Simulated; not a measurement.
# Cd2Cl2O2H2, a composed functional: a self-consistent calculation at fixed positions

Program: an electronic-structure code (development build), plane waves with its own PAW datasets. The cell matches entry 1010263 of the Crystallography Open Database, at 1.017 times its volume per atom.

## Input

Lengths are in Å, energies in eV and positions fractional. Keys for the starting density, mixing and convergence are left out.

```yaml
crystal:
  lattice:
    - [3.68044049, 0.0, 0.0]
    - [-1.84022024, 3.18735196, 0.0]
    - [0.0, 0.0, 10.32735623]
  atoms:
    - { symbol: Cd, position: [0.3333, 0.6667, 0.0] }
    - { symbol: Cd, position: [0.6666, 0.3333, 0.5] }
    - { symbol: Cl, position: [0.3333, 0.6667, 0.337] }
    - { symbol: Cl, position: [0.6666, 0.3333, 0.837] }
    - { symbol: O, position: [0.0, 0.0, 0.1] }
    - { symbol: O, position: [0.0, 0.0, 0.6] }
    - { symbol: H, position: [0.0, 0.0, 0.0] }
    - { symbol: H, position: [0.0, 0.0, 0.5] }
kpoints:
  mp_grid: { grid: [6, 6, 2], shift: [0.0, 0.0, 0.0] }
magnetization:
  spin_polarized: false
scf:
  occupations: { method: fermi_dirac, width: 0.0204 }
  lower_state_search: "off"
hamiltonian:
  pseudopotentials: { kind: paw }
  xc: { exchange: { b88: 0.25, rpw86: 0.75 }, correlation: lyp }
basis:
  ecutwfc: 420
```

## Result

- Free energy: -19947.6266 eV per cell, -2493.4533 eV per atom (its zero depends on the PAW datasets)
- Energy extrapolated to zero smearing: -19947.6266 eV per cell
- Valence electrons: 68
- k-points at the start of the run: 26
- Spin: not polarised

Electrons near each atom are the smooth valence density's integral over a sphere (radii in Å: Cd 1.40, Cl 1.28, O 0.95, H 0.66). The spheres may overlap, only waves up to 11 Å⁻¹ are summed, and the values aren't ionic charges.

| Atom | Electrons |
|---|---|
| Cd 1 | 18.64 |
| Cd 2 | 18.64 |
| Cl 3 | 6.20 |
| Cl 4 | 6.20 |
| O 5 | 5.70 |
| O 6 | 5.70 |
| H 7 | 0.97 |
| H 8 | 0.97 |

Long-wave Fourier components of the smooth valence density, as its integral over the cell times exp(-iG·r), in electrons:

| h k l | d, Å | Re | Im |
|---|---|---|---|
| 0 0 2 | 5.164 | 33.8 | -0.62 |
| 1 0 0 | 3.187 | -7.34 | -0.01 |
| 1 -1 0 | 3.187 | -7.34 | -0.01 |
| 0 1 0 | 3.187 | -7.33 | 0.00 |
| 1 0 1 | 3.046 | -5.26 | -20.2 |
| 1 0 -1 | 3.046 | 5.27 | -20.2 |
| 1 -1 1 | 3.046 | 5.26 | 20.2 |
| 1 -1 -1 | 3.046 | -5.27 | 20.2 |
| 0 1 1 | 3.046 | 5.27 | 20.2 |
| 0 1 -1 | 3.046 | -5.27 | 20.2 |
| 1 0 2 | 2.712 | -7.60 | -10.7 |
| 1 0 -2 | 2.712 | -7.60 | 10.7 |
| 1 -1 2 | 2.712 | -7.60 | -10.7 |
| 1 -1 -2 | 2.712 | -7.60 | 10.7 |

This state isn't known to be the ground state.
